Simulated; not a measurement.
# Sr, r2SCAN: a self-consistent calculation at fixed positions

Program: an electronic-structure code (development build), plane waves with its own PAW datasets. The system is an isolated atom, molecule or cluster in a periodic box.

## Input

Lengths are in Å, energies in eV and positions fractional. Keys for the starting density, mixing and convergence are left out.

```yaml
crystal:
  lattice:
    - [11.200885, 0.0, 0.0]
    - [0.0, 10.31094, 0.0]
    - [0.0, 0.0, 10.089432]
  atoms:
    - { symbol: Sr, position: [0.213955, 0.151681, 0.628958] }
kpoints:
  mp_grid: { grid: [1, 1, 1], shift: [0.0, 0.0, 0.0] }
magnetization:
  spin_polarized: false
scf:
  occupations: { method: gaussian, width: 0.0125 }
  lower_state_search: "off"
hamiltonian:
  pseudopotentials: { kind: paw }
  xc: r2scan
basis:
  ecutwfc: 500
```

## Result

- Free energy: -3553.3671 eV per cell, -3553.3671 eV per atom (its zero depends on the PAW datasets)
- Energy extrapolated to zero smearing: -3553.3671 eV per cell
- Valence electrons: 10
- k-points at the start of the run: 1
- Spin: not polarised

Electrons near each atom are the smooth valence density's integral over a sphere (radii in Å: Sr 1.40). The spheres may overlap, only waves up to 11 Å⁻¹ are summed, and the values aren't ionic charges.

| Atom | Electrons |
|---|---|
| Sr 1 | 7.85 |

Long-wave Fourier components of the smooth valence density, as its integral over the cell times exp(-iG·r), in electrons:

| h k l | d, Å | Re | Im |
|---|---|---|---|
| 1 0 0 | 11.201 | 2.05 | -8.90 |
| 0 1 0 | 10.311 | 5.20 | -7.32 |
| 0 0 1 | 10.089 | -6.16 | 6.48 |
| 1 1 0 | 7.586 | -5.52 | -6.21 |
| 1 -1 0 | 7.586 | 7.68 | -3.17 |
| 1 0 1 | 7.497 | 4.56 | 6.90 |
| 1 0 -1 | 7.497 | -7.12 | 4.21 |
| 0 1 1 | 7.211 | 1.56 | 8.01 |
| 0 1 -1 | 7.211 | -8.07 | 1.16 |
| 1 1 1 | 6.063 | 7.61 | 0.26 |
| 1 1 -1 | 6.063 | -0.64 | 7.59 |
| 1 -1 1 | 6.063 | -2.75 | 7.11 |
| 1 -1 -1 | 6.063 | -6.96 | -3.10 |
| 2 0 0 | 5.600 | -6.61 | -3.22 |

This state isn't known to be the ground state.
